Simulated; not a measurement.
# Dy2Sb4Ag2, PBE: a self-consistent calculation at fixed positions

Program: an electronic-structure code (development build), plane waves with its own PAW datasets. The cell matches entry 1509300 of the Crystallography Open Database, at 0.965 times its volume per atom.

## Input

Lengths are in Å, energies in eV and positions fractional. Keys for the starting density, mixing and convergence are left out.

```yaml
crystal:
  lattice:
    - [4.21507689, 0.0, 0.0]
    - [0.0, 4.21507689, 0.0]
    - [0.0, 0.0, 10.33067362]
  atoms:
    - { symbol: Dy, position: [0.25, 0.25, 0.2651], spin: 5.0 }
    - { symbol: Dy, position: [0.75, 0.75, 0.7349], spin: -5.0 }
    - { symbol: Sb, position: [0.25, 0.25, 0.8148] }
    - { symbol: Sb, position: [0.75, 0.75, 0.1852] }
    - { symbol: Ag, position: [0.75, 0.25, 0.0] }
    - { symbol: Ag, position: [0.25, 0.75, 0.0] }
    - { symbol: Sb, position: [0.75, 0.25, 0.5] }
    - { symbol: Sb, position: [0.25, 0.75, 0.5] }
kpoints:
  mp_grid: { grid: [4, 4, 2], shift: [0.0, 0.0, 0.5] }
magnetization:
  spin_polarized: true
scf:
  occupations: { method: gaussian, width: 0.223 }
hamiltonian:
  pseudopotentials: { kind: paw }
  xc: pbe
basis:
  ecutwfc: 420
```

## Result

- Free energy: -62334.4904 eV per cell, -7791.8113 eV per atom (its zero depends on the PAW datasets)
- Energy extrapolated to zero smearing: -62334.3557 eV per cell
- Valence electrons: 138
- k-points at the start of the run: 16 (the crystal's symmetry wasn't imposed)
- Spin: collinear
- Total spin moment of the cell: about 0.0 μB

Electrons near each atom are the smooth valence density's integral over a sphere (radii in Å: Dy 1.40, Sb 1.40, Ag 1.40). The spheres may overlap, only waves up to 11 Å⁻¹ are summed, and the values aren't ionic charges. The spin moments are the program's own, from other spheres that don't overlap.

| Atom | Electrons | Spin moment, μB |
|---|---|---|
| Dy 1 | 17.86 | 4.69 |
| Dy 2 | 17.86 | -4.69 |
| Sb 3 | 13.28 | 0.00 |
| Sb 4 | 13.28 | 0.00 |
| Ag 5 | 18.14 | 0.00 |
| Ag 6 | 18.13 | 0.00 |
| Sb 7 | 13.20 | 0.00 |
| Sb 8 | 13.21 | 0.00 |

Long-wave Fourier components of the smooth valence density, as its integral over the cell times exp(-iG·r), in electrons:

| h k l | d, Å | Re | Im |
|---|---|---|---|
| 0 0 1 | 10.331 | 15.8 | 0.00 |
| 0 0 2 | 5.165 | 7.67 | 0.00 |
| 0 1 1 | 3.903 | -9.65 | 0.00 |
| 0 1 -1 | 3.903 | 9.65 | 0.00 |
| 1 0 1 | 3.903 | -9.65 | 0.00 |
| 1 0 -1 | 3.903 | 9.65 | 0.00 |
| 0 0 3 | 3.444 | -2.84 | 0.00 |
| 0 1 2 | 3.266 | 18.9 | 0.00 |
| 0 1 -2 | 3.266 | -18.9 | 0.00 |
| 1 0 2 | 3.266 | 18.9 | 0.00 |
| 1 0 -2 | 3.266 | -18.9 | 0.00 |
| 1 1 0 | 2.981 | 0.23 | 0.00 |
| 1 -1 0 | 2.981 | -0.23 | 0.00 |
| 1 1 1 | 2.864 | 2.84 | 0.00 |

This state isn't known to be the ground state. An open f shell has many self-consistent states, and a run often ends in a higher one.
